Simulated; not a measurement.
# Ba3Te4, PBEsol: a self-consistent calculation at fixed positions

Program: an electronic-structure code (development build), plane waves with its own PAW datasets. The cell is a crystal's, with a point defect. It was generated, and needn't be a real material.

## Input

Lengths are in Å, energies in eV and positions fractional. Keys for the starting density, mixing and convergence are left out.

```yaml
crystal:
  lattice:
    - [-3.365576, 0.064935, 3.334591]
    - [3.356988, -6.823152, 3.196134]
    - [3.49583, 7.091864, 3.594715]
  atoms:
    - { symbol: Ba, position: [0.877072, 0.033584, 0.979459] }
    - { symbol: Ba, position: [0.623215, 0.049857, 0.524294] }
    - { symbol: Ba, position: [0.560112, 0.517902, 0.015023] }
    - { symbol: Te, position: [0.053217, 0.222509, 0.736672] }
    - { symbol: Te, position: [0.993948, 0.816401, 0.309056] }
    - { symbol: Te, position: [0.513895, 0.277554, 0.261074] }
    - { symbol: Te, position: [0.489313, 0.717053, 0.766077] }
kpoints:
  mp_grid: { grid: [4, 3, 3], shift: [0.0, 0.0, 0.5] }
magnetization:
  spin_polarized: false
scf:
  occupations: { method: cold, width: 0.0142 }
  lower_state_search: "off"
hamiltonian:
  pseudopotentials: { kind: paw }
  xc: pbesol
basis:
  ecutwfc: 420
```

## Result

- Free energy: -45199.1210 eV per cell, -6457.0173 eV per atom (its zero depends on the PAW datasets)
- Energy extrapolated to zero smearing: -45199.1209 eV per cell
- Valence electrons: 94
- k-points at the start of the run: 19
- Spin: not polarised

Electrons near each atom are the smooth valence density's integral over a sphere (radii in Å: Ba 1.40, Te 1.40). The spheres may overlap, only waves up to 11 Å⁻¹ are summed, and the values aren't ionic charges.

| Atom | Electrons |
|---|---|
| Ba 1 | 7.42 |
| Ba 2 | 7.55 |
| Ba 3 | 7.36 |
| Te 4 | 14.30 |
| Te 5 | 14.16 |
| Te 6 | 14.08 |
| Te 7 | 14.07 |

Long-wave Fourier components of the smooth valence density, as its integral over the cell times exp(-iG·r), in electrons:

| h k l | d, Å | Re | Im |
|---|---|---|---|
| 0 0 1 | 8.132 | 2.06 | 2.48 |
| 0 1 0 | 7.721 | 10.6 | -4.45 |
| 0 1 -1 | 6.948 | -8.81 | 1.05 |
| 0 1 1 | 4.818 | -9.03 | -0.58 |
| 1 0 0 | 4.736 | -6.23 | 7.40 |
| 0 1 -2 | 4.268 | 14.0 | -1.30 |
| 1 0 1 | 4.106 | 2.21 | 2.59 |
| 0 2 -1 | 4.087 | -12.5 | -1.21 |
| 1 -1 0 | 4.080 | 16.8 | 5.14 |
| 1 0 -1 | 4.080 | -8.33 | 1.40 |
| 0 0 2 | 4.066 | -28.0 | 8.74 |
| 1 1 0 | 3.996 | 15.1 | 4.28 |
| 1 -1 1 | 3.964 | -33.6 | 6.24 |
| 1 1 -1 | 3.865 | -32.1 | -3.05 |

This state isn't known to be the ground state.
